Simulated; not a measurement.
# H2Mo, PBE: a self-consistent calculation at fixed positions

Program: an electronic-structure code (development build), plane waves with its own PAW datasets. The cell is a known structure type with other elements put in, at an estimated volume. It was generated, and needn't be a real material.

## Input

Lengths are in Å, energies in eV and positions fractional. Keys for the starting density, mixing and convergence are left out.

```yaml
crystal:
  lattice:
    - [-1.588605, 1.588605, 2.122949]
    - [1.588605, -1.588605, 2.122949]
    - [1.588605, 1.588605, -2.122949]
  atoms:
    - { symbol: H, position: [0.75, 0.25, 0.5] }
    - { symbol: H, position: [0.25, 0.75, 0.5] }
    - { symbol: Mo, position: [0.0, 0.0, 0.0] }
kpoints:
  mp_grid: { grid: [7, 7, 8], shift: [0.5, 0.5, 0.0] }
magnetization:
  spin_polarized: false
scf:
  occupations: { method: fermi_dirac }
  lower_state_search: "off"
hamiltonian:
  pseudopotentials: { kind: paw }
  xc: pbe
basis:
  ecutwfc: 420
```

## Result

- Free energy: -4987.5604 eV per cell, -1662.5201 eV per atom (its zero depends on the PAW datasets)
- Energy extrapolated to zero smearing: -4987.5402 eV per cell
- Valence electrons: 16
- k-points at the start of the run: 116
- Spin: not polarised

Electrons near each atom are the smooth valence density's integral over a sphere (radii in Å: H 0.66, Mo 1.40). The spheres may overlap, only waves up to 11 Å⁻¹ are summed, and the values aren't ionic charges.

| Atom | Electrons |
|---|---|
| H 1 | 0.76 |
| H 2 | 0.76 |
| Mo 3 | 12.87 |

Long-wave Fourier components of the smooth valence density, as its integral over the cell times exp(-iG·r), in electrons:

| h k l | d, Å | Re | Im |
|---|---|---|---|
| 0 1 0 | 2.544 | 6.31 | 0.00 |
| 0 1 -1 | 2.544 | 6.32 | 0.00 |
| 1 0 0 | 2.544 | 6.31 | 0.00 |
| 1 0 -1 | 2.544 | 6.32 | 0.00 |
| 0 0 1 | 2.247 | 4.32 | 0.00 |
| 1 -1 0 | 2.247 | 4.32 | 0.00 |
| 1 1 -1 | 2.123 | 3.92 | 0.00 |
| 1 -1 1 | 1.589 | 3.19 | 0.00 |
| 1 -1 -1 | 1.589 | 3.19 | 0.00 |
| 0 2 -1 | 1.543 | 2.97 | 0.00 |
| 1 1 0 | 1.543 | 2.97 | 0.00 |
| 1 1 -2 | 1.543 | 2.97 | 0.00 |
| 2 0 -1 | 1.543 | 2.97 | 0.00 |
| 0 1 1 | 1.347 | 1.53 | 0.00 |

This state isn't known to be the ground state.
